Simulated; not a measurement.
# Os2O4, r2SCAN +U: a self-consistent calculation at fixed positions

Program: an electronic-structure code (development build), plane waves with its own PAW datasets. The cell is a known structure type with other elements put in, at an estimated volume. It was generated, and needn't be a real material.

## Input

Lengths are in Å, energies in eV and positions fractional. Keys for the starting density, mixing and convergence are left out.

```yaml
crystal:
  lattice:
    - [4.60772541, 0.0, 0.0]
    - [0.0, 4.60772541, 0.0]
    - [0.0, 0.0, 3.02889603]
  atoms:
    - { symbol: Os, position: [0.0, 0.0, 0.0], spin: 4.0 }
    - { symbol: Os, position: [0.5, 0.5, 0.5], spin: 4.0 }
    - { symbol: O, position: [0.304, 0.304, 0.0] }
    - { symbol: O, position: [0.696, 0.696, 0.0] }
    - { symbol: O, position: [0.804, 0.196, 0.5] }
    - { symbol: O, position: [0.196, 0.804, 0.5] }
kpoints:
  mp_grid: { grid: [4, 4, 6], shift: [0.5, 0.5, 0.0] }
magnetization:
  spin_polarized: true
scf:
  occupations: { method: fermi_dirac }
hamiltonian:
  pseudopotentials: { kind: paw }
  xc: r2scan
  hubbard:
    projectors: all-electron-ortho-atomic
    sites: [{ species: Os, l: d, u_eff: 1.95 }]
basis:
  ecutwfc: 500
```

## Result

- Free energy: -25062.0751 eV per cell, -4177.0125 eV per atom (its zero depends on the PAW datasets)
- Energy extrapolated to zero smearing: -25062.0714 eV per cell
- Valence electrons: 56
- k-points at the start of the run: 48 (the crystal's symmetry wasn't imposed)
- Spin: collinear
- Total spin moment of the cell: about 0.0 μB

Electrons near each atom are the smooth valence density's integral over a sphere (radii in Å: Os 1.40, O 0.95). The spheres may overlap, only waves up to 11 Å⁻¹ are summed, and the values aren't ionic charges. The spin moments are the program's own, from other spheres that don't overlap.

| Atom | Electrons | Spin moment, μB |
|---|---|---|
| Os 1 | 15.43 | -0.89 |
| Os 2 | 15.43 | 0.89 |
| O 3 | 5.86 | 0.03 |
| O 4 | 5.86 | 0.03 |
| O 5 | 5.86 | -0.03 |
| O 6 | 5.86 | -0.03 |

Long-wave Fourier components of the smooth valence density, as its integral over the cell times exp(-iG·r), in electrons:

| h k l | d, Å | Re | Im |
|---|---|---|---|
| 1 1 0 | 3.258 | 21.3 | 0.00 |
| 1 -1 0 | 3.258 | 21.3 | 0.00 |
| 0 1 1 | 2.531 | 9.58 | 0.00 |
| 0 1 -1 | 2.531 | 9.58 | 0.00 |
| 1 0 1 | 2.531 | 9.58 | 0.00 |
| 1 0 -1 | 2.531 | 9.58 | 0.00 |
| 0 2 0 | 2.304 | 1.97 | 0.00 |
| 2 0 0 | 2.304 | 1.97 | 0.00 |
| 1 1 1 | 2.218 | -12.1 | 0.00 |
| 1 1 -1 | 2.218 | -12.1 | 0.00 |
| 1 -1 1 | 2.218 | 12.1 | 0.00 |
| 1 -1 -1 | 2.218 | 12.1 | 0.00 |
| 1 2 0 | 2.061 | 7.68 | 0.00 |
| 1 -2 0 | 2.061 | -7.68 | 0.00 |

This state isn't known to be the ground state.
